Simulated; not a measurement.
# Si3Pt9La3, r2SCAN: a self-consistent calculation at fixed positions

Program: an electronic-structure code (development build), plane waves with its own PAW datasets. The cell is a slab in vacuum. It was generated, and needn't be a real material.

## Input

Lengths are in Å, energies in eV and positions fractional. Keys for the starting density, mixing and convergence are left out.

```yaml
crystal:
  lattice:
    - [4.356778, 0.0, 0.0]
    - [-0.006556, -4.369818, 0.0]
    - [0.0, 0.0, 20.473152]
  atoms:
    - { symbol: Si, position: [0.496272, 0.513217, 0.05323] }
    - { symbol: Si, position: [0.485529, 0.503509, 0.268077] }
    - { symbol: Si, position: [0.482955, 0.489886, 0.476138] }
    - { symbol: Pt, position: [0.515938, 0.486268, 0.15488] }
    - { symbol: Pt, position: [0.483211, 0.505616, 0.371111] }
    - { symbol: Pt, position: [0.470152, 0.499986, 0.583738] }
    - { symbol: Pt, position: [0.514964, 0.982969, 0.046762] }
    - { symbol: Pt, position: [0.498728, 0.000945, 0.265672] }
    - { symbol: Pt, position: [0.478931, 0.998239, 0.479033] }
    - { symbol: Pt, position: [0.983457, 0.501121, 0.054122] }
    - { symbol: Pt, position: [0.988528, 0.520459, 0.267055] }
    - { symbol: Pt, position: [0.991092, 0.517244, 0.477173] }
    - { symbol: La, position: [0.994627, 0.99902, 0.1644] }
    - { symbol: La, position: [0.979282, 0.962598, 0.369691] }
    - { symbol: La, position: [0.991095, 0.002542, 0.583745] }
kpoints:
  mp_grid: { grid: [4, 4, 1], shift: [0.5, 0.0, 0.0] }
magnetization:
  spin_polarized: false
scf:
  occupations: { method: fermi_dirac }
  lower_state_search: "off"
hamiltonian:
  pseudopotentials: { kind: paw }
  xc: r2scan
basis:
  ecutwfc: 500
```

## Result

- Free energy: -133546.3107 eV per cell, -8903.0874 eV per atom (its zero depends on the PAW datasets)
- Energy extrapolated to zero smearing: -133546.2076 eV per cell
- Valence electrons: 207
- k-points at the start of the run: 8
- Spin: not polarised

Electrons near each atom are the smooth valence density's integral over a sphere (radii in Å: Si 1.40, Pt 1.40, La 1.40). The spheres may overlap, only waves up to 11 Å⁻¹ are summed, and the values aren't ionic charges.

| Atom | Electrons |
|---|---|
| Si 1 | 5.62 |
| Si 2 | 5.77 |
| Si 3 | 5.84 |
| Pt 4 | 17.47 |
| Pt 5 | 17.58 |
| Pt 6 | 17.19 |
| Pt 7 | 17.26 |
| Pt 8 | 17.52 |
| Pt 9 | 17.48 |
| Pt 10 | 17.29 |
| Pt 11 | 17.54 |
| Pt 12 | 17.49 |
| La 13 | 8.28 |
| La 14 | 8.33 |
| La 15 | 8.20 |

Long-wave Fourier components of the smooth valence density, as the integral over the cell of the density times exp(-iG·r), in electrons:

| h k l | d, Å | Re | Im |
|---|---|---|---|
| 0 0 1 | 20.473 | -34.4 | -87.4 |
| 0 0 2 | 10.237 | 30.8 | -25.4 |
| 0 0 3 | 6.824 | -6.54 | -4.49 |
| 0 0 4 | 5.118 | 18.3 | -32.4 |
| 0 1 0 | 4.370 | -29.4 | 5.90 |
| 1 0 0 | 4.357 | -29.1 | 0.82 |
| 0 1 1 | 4.274 | 11.1 | 9.45 |
| 0 1 -1 | 4.274 | 4.96 | -13.3 |
| 1 0 1 | 4.261 | 10.6 | 17.0 |
| 1 0 -1 | 4.261 | 3.76 | -2.85 |
| 0 0 5 | 4.095 | -3.77 | -28.6 |
| 0 1 2 | 4.019 | -4.88 | 8.47 |
| 0 1 -2 | 4.019 | 0.78 | -5.61 |
| 1 0 2 | 4.009 | -1.41 | 4.63 |

This state isn't known to be the ground state.
